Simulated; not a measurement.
# C4B5Nd2, PBE: a self-consistent calculation at fixed positions

Program: an electronic-structure code (development build), plane waves with its own PAW datasets. The cell is a crystal's, with a point defect. It was generated, and needn't be a real material.

## Input

Lengths are in Å, energies in eV and positions fractional. Keys for the starting density, mixing and convergence are left out.

```yaml
crystal:
  lattice:
    - [5.262438, 0.022221, -0.028334]
    - [0.022221, 5.446611, 0.064748]
    - [-0.019827, 0.045308, 3.771041]
  atoms:
    - { symbol: C, position: [0.160797, 0.659383, 0.480447] }
    - { symbol: C, position: [0.343318, 0.17025, 0.486035] }
    - { symbol: C, position: [0.857204, 0.351553, 0.496002] }
    - { symbol: C, position: [0.687589, 0.837468, 0.483046] }
    - { symbol: B, position: [0.349718, 0.864209, 0.525316] }
    - { symbol: B, position: [0.139561, 0.341924, 0.525638] }
    - { symbol: B, position: [0.611983, 0.144557, 0.495807] }
    - { symbol: B, position: [0.847709, 0.655348, 0.489332] }
    - { symbol: Nd, position: [0.025824, 0.98239, 0.997129] }
    - { symbol: Nd, position: [0.509508, 0.505029, 0.989164] }
    - { symbol: B, position: [0.983777, 0.511415, 0.821928] }
kpoints:
  mp_grid: { grid: [4, 4, 5], shift: [0.5, 0.0, 0.5] }
magnetization:
  spin_polarized: false
scf:
  occupations: { method: fermi_dirac }
  lower_state_search: "off"
hamiltonian:
  pseudopotentials: { kind: paw }
  xc: pbe
basis:
  ecutwfc: 420
```

## Result

- Free energy: -16442.3377 eV per cell, -1494.7580 eV per atom (its zero depends on the PAW datasets)
- Energy extrapolated to zero smearing: -16441.8973 eV per cell
- Valence electrons: 59
- k-points at the start of the run: 40
- Spin: not polarised

Electrons near each atom are the smooth valence density's integral over a sphere (radii in Å: C 1.06, B 1.15, Nd 1.40). The spheres may overlap, only waves up to 11 Å⁻¹ are summed, and the values aren't ionic charges.

| Atom | Electrons |
|---|---|
| C 1 | 4.28 |
| C 2 | 4.55 |
| C 3 | 4.34 |
| C 4 | 4.37 |
| B 5 | 3.57 |
| B 6 | 4.27 |
| B 7 | 3.67 |
| B 8 | 4.52 |
| Nd 9 | 11.72 |
| Nd 10 | 11.71 |
| B 11 | 3.56 |

Long-wave Fourier components of the smooth valence density, as its integral over the cell times exp(-iG·r), in electrons:

| h k l | d, Å | Re | Im |
|---|---|---|---|
| 0 1 0 | 5.445 | -2.51 | 1.70 |
| 1 0 0 | 5.262 | 2.66 | -1.01 |
| 1 1 0 | 3.800 | 7.90 | -0.87 |
| 0 0 1 | 3.770 | -1.10 | 1.77 |
| 1 -1 0 | 3.768 | 9.60 | -3.48 |
| 0 1 1 | 3.135 | -0.49 | -0.56 |
| 1 0 -1 | 3.080 | 0.08 | -1.53 |
| 0 1 -1 | 3.066 | -0.84 | 2.68 |
| 1 0 1 | 3.049 | 0.47 | 0.37 |
| 0 2 0 | 2.723 | 7.22 | 0.97 |
| 1 -1 -1 | 2.698 | 13.9 | -0.81 |
| 1 1 1 | 2.688 | 16.0 | -1.46 |
| 1 1 -1 | 2.664 | 14.7 | -0.76 |
| 1 -1 1 | 2.633 | 13.4 | -1.81 |

This state isn't known to be the ground state.
